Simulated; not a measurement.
# ScAs, r2SCAN: a self-consistent calculation at fixed positions

Program: an electronic-structure code (development build), plane waves with its own PAW datasets. The cell is a known structure type with other elements put in, at an estimated volume. It was generated, and needn't be a real material.

## Input

Lengths are in Å, energies in eV and positions fractional. Keys for the starting density, mixing and convergence are left out.

```yaml
crystal:
  lattice:
    - [0.0, 2.722835, 2.722835]
    - [2.722835, 0.0, 2.722835]
    - [2.722835, 2.722835, 0.0]
  atoms:
    - { symbol: Sc, position: [0.0, 0.0, 0.0] }
    - { symbol: As, position: [0.5, 0.5, 0.5] }
kpoints:
  mp_grid: { grid: [6, 6, 6], shift: [0.0, 0.0, 0.0] }
magnetization:
  spin_polarized: false
scf:
  occupations: { method: fermi_dirac }
  lower_state_search: "off"
hamiltonian:
  pseudopotentials: { kind: paw }
  xc: r2scan
basis:
  ecutwfc: 500
```

## Result

- Free energy: -7008.3771 eV per cell, -3504.1885 eV per atom (its zero depends on the PAW datasets)
- Energy extrapolated to zero smearing: -7008.3727 eV per cell
- Valence electrons: 26
- k-points at the start of the run: 16
- Spin: not polarised

Electrons near each atom are the smooth valence density's integral over a sphere (radii in Å: Sc 1.40, As 1.40). The spheres may overlap, only waves up to 11 Å⁻¹ are summed, and the values aren't ionic charges.

| Atom | Electrons |
|---|---|
| Sc 1 | 9.55 |
| As 2 | 14.35 |

Long-wave Fourier components of the smooth valence density, as its integral over the cell times exp(-iG·r), in electrons:

| h k l | d, Å | Re | Im |
|---|---|---|---|
| 0 0 1 | 3.144 | -3.95 | 0.00 |
| 0 1 0 | 3.144 | -3.95 | 0.00 |
| 1 0 0 | 3.144 | -3.95 | 0.00 |
| 1 1 1 | 3.144 | -3.95 | 0.00 |
| 0 1 1 | 2.723 | 15.2 | 0.00 |
| 1 0 1 | 2.723 | 15.2 | 0.00 |
| 1 1 0 | 2.723 | 15.2 | 0.00 |
| 1 2 1 | 1.925 | 10.7 | 0.00 |
| 2 1 1 | 1.925 | 10.7 | 0.00 |
| 0 1 -1 | 1.925 | 10.7 | 0.00 |
| 1 0 -1 | 1.925 | 10.7 | 0.00 |
| 1 1 2 | 1.925 | 10.7 | 0.00 |
| 1 -1 0 | 1.925 | 10.7 | 0.00 |
| 0 1 2 | 1.642 | -2.70 | 0.00 |

This state isn't known to be the ground state.
